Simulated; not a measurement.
# Hg2Cl2, PBEsol: a self-consistent calculation at fixed positions

Program: an electronic-structure code (development build), plane waves with its own PAW datasets. The cell is strained, with displaced atoms. It was generated, and needn't be a real material.

## Input

Lengths are in Å, energies in eV and positions fractional. Keys for the starting density, mixing and convergence are left out.

```yaml
crystal:
  lattice:
    - [0.027135, 4.438134, -0.061944]
    - [4.335267, 0.027135, -0.038043]
    - [2.227542, 2.30809, -5.549788]
  atoms:
    - { symbol: Hg, position: [0.169234, 0.099827, 0.745446] }
    - { symbol: Hg, position: [0.866296, 0.923648, 0.221063] }
    - { symbol: Cl, position: [0.311427, 0.349945, 0.321398] }
    - { symbol: Cl, position: [0.635593, 0.697474, 0.718249] }
kpoints:
  mp_grid: { grid: [5, 5, 4], shift: [0.5, 0.5, 0.0] }
magnetization:
  spin_polarized: false
scf:
  occupations: { method: fermi_dirac }
  lower_state_search: "off"
hamiltonian:
  pseudopotentials: { kind: paw }
  xc: pbesol
basis:
  ecutwfc: 420
```

## Result

- Free energy: -29459.4760 eV per cell, -7364.8690 eV per atom (its zero depends on the PAW datasets)
- Energy extrapolated to zero smearing: -29459.4759 eV per cell
- Valence electrons: 54
- k-points at the start of the run: 51
- Spin: not polarised

Electrons near each atom are the smooth valence density's integral over a sphere (radii in Å: Hg 1.40, Cl 1.28). The spheres may overlap, only waves up to 11 Å⁻¹ are summed, and the values aren't ionic charges.

| Atom | Electrons |
|---|---|
| Hg 1 | 18.56 |
| Hg 2 | 18.46 |
| Cl 3 | 6.19 |
| Cl 4 | 6.13 |

Long-wave Fourier components of the smooth valence density, as the integral over the cell of the density times exp(-iG·r), in electrons:

| h k l | d, Å | Re | Im |
|---|---|---|---|
| 0 0 1 | 5.498 | -0.91 | 0.73 |
| 1 0 1 | 4.154 | 20.0 | -0.44 |
| 1 0 0 | 4.076 | 12.6 | -2.76 |
| 0 1 1 | 4.056 | 11.5 | 2.33 |
| 0 1 0 | 4.009 | 21.3 | -1.24 |
| 1 1 1 | 3.119 | 32.8 | -2.83 |
| 1 -1 0 | 3.082 | 30.4 | 1.36 |
| 1 0 2 | 2.865 | -4.51 | -1.58 |
| 0 1 2 | 2.822 | -12.4 | -4.72 |
| 1 0 -1 | 2.788 | -11.6 | 5.64 |
| 0 1 -1 | 2.776 | -4.32 | 1.77 |
| 1 1 2 | 2.751 | 1.43 | 0.20 |
| 0 0 2 | 2.749 | -27.0 | -3.59 |
| 1 -1 1 | 2.696 | 8.12 | 0.26 |

This state isn't known to be the ground state.
